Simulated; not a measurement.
# Mg4Li4N4, revPBE: a self-consistent calculation at fixed positions

Program: an electronic-structure code (development build), plane waves with its own PAW datasets. The cell is strained, with displaced atoms. It was generated, and needn't be a real material.

## Input

Lengths are in Å, energies in eV and positions fractional. Keys for the starting density, mixing and convergence are left out.

```yaml
crystal:
  lattice:
    - [7.329748, 0.108994, 0.11112]
    - [0.053395, 3.522453, 0.033109]
    - [0.077834, 0.04734, 4.979601]
  atoms:
    - { symbol: Mg, position: [0.155806, 0.230826, 0.016116] }
    - { symbol: Mg, position: [0.36335, 0.720355, 0.540533] }
    - { symbol: Mg, position: [0.622606, 0.280451, 0.499782] }
    - { symbol: Mg, position: [0.824016, 0.740648, 0.955609] }
    - { symbol: Li, position: [0.087095, 0.278691, 0.552284] }
    - { symbol: Li, position: [0.393769, 0.762034, 0.038795] }
    - { symbol: Li, position: [0.613745, 0.203285, 0.990101] }
    - { symbol: Li, position: [0.882608, 0.732483, 0.47231] }
    - { symbol: "N", position: [0.380805, 0.271837, 0.29389] }
    - { symbol: "N", position: [0.132651, 0.731413, 0.707575] }
    - { symbol: "N", position: [0.878872, 0.255314, 0.259922] }
    - { symbol: "N", position: [0.637356, 0.788493, 0.684161] }
kpoints:
  mp_grid: { grid: [3, 5, 4], shift: [0.0, 0.0, 0.5] }
magnetization:
  spin_polarized: false
scf:
  occupations: { method: methfessel_paxton, width: 0.0229 }
  lower_state_search: "off"
hamiltonian:
  pseudopotentials: { kind: paw }
  xc: revpbe
basis:
  ecutwfc: 420
```

## Result

- Free energy: -10069.0853 eV per cell, -839.0904 eV per atom (its zero depends on the PAW datasets)
- Energy extrapolated to zero smearing: -10069.0853 eV per cell
- Valence electrons: 72
- k-points at the start of the run: 30
- Spin: not polarised

Electrons near each atom are the smooth valence density's integral over a sphere (radii in Å: Mg 1.40, Li 1.40, N 1.02). The spheres may overlap, only waves up to 11 Å⁻¹ are summed, and the values aren't ionic charges.

| Atom | Electrons |
|---|---|
| Mg 1 | 9.17 |
| Mg 2 | 9.95 |
| Mg 3 | 9.91 |
| Mg 4 | 9.39 |
| Li 5 | 3.73 |
| Li 6 | 3.16 |
| Li 7 | 3.21 |
| Li 8 | 3.60 |
| N 9 | 4.85 |
| N 10 | 4.85 |
| N 11 | 4.75 |
| N 12 | 4.96 |

Long-wave Fourier components of the smooth valence density, as the integral over the cell of the density times exp(-iG·r), in electrons:

| h k l | d, Å | Re | Im |
|---|---|---|---|
| 1 0 0 | 7.325 | -3.10 | 0.66 |
| 0 0 1 | 4.977 | -4.71 | 3.11 |
| 1 0 1 | 4.176 | 12.5 | 0.49 |
| 1 0 -1 | 4.060 | 13.6 | 0.42 |
| 2 0 0 | 3.662 | -7.00 | -0.83 |
| 0 1 0 | 3.521 | -2.45 | 0.09 |
| 1 1 0 | 3.211 | -1.38 | 0.09 |
| 1 -1 0 | 3.137 | 2.53 | 1.03 |
| 2 0 1 | 2.994 | 5.19 | -2.23 |
| 2 0 -1 | 2.908 | -16.8 | 2.34 |
| 0 1 1 | 2.899 | -12.0 | -0.81 |
| 0 1 -1 | 2.850 | 19.9 | -1.55 |
| 1 1 1 | 2.736 | -18.3 | -3.84 |
| 1 1 -1 | 2.662 | -16.2 | -1.69 |

This state isn't known to be the ground state.
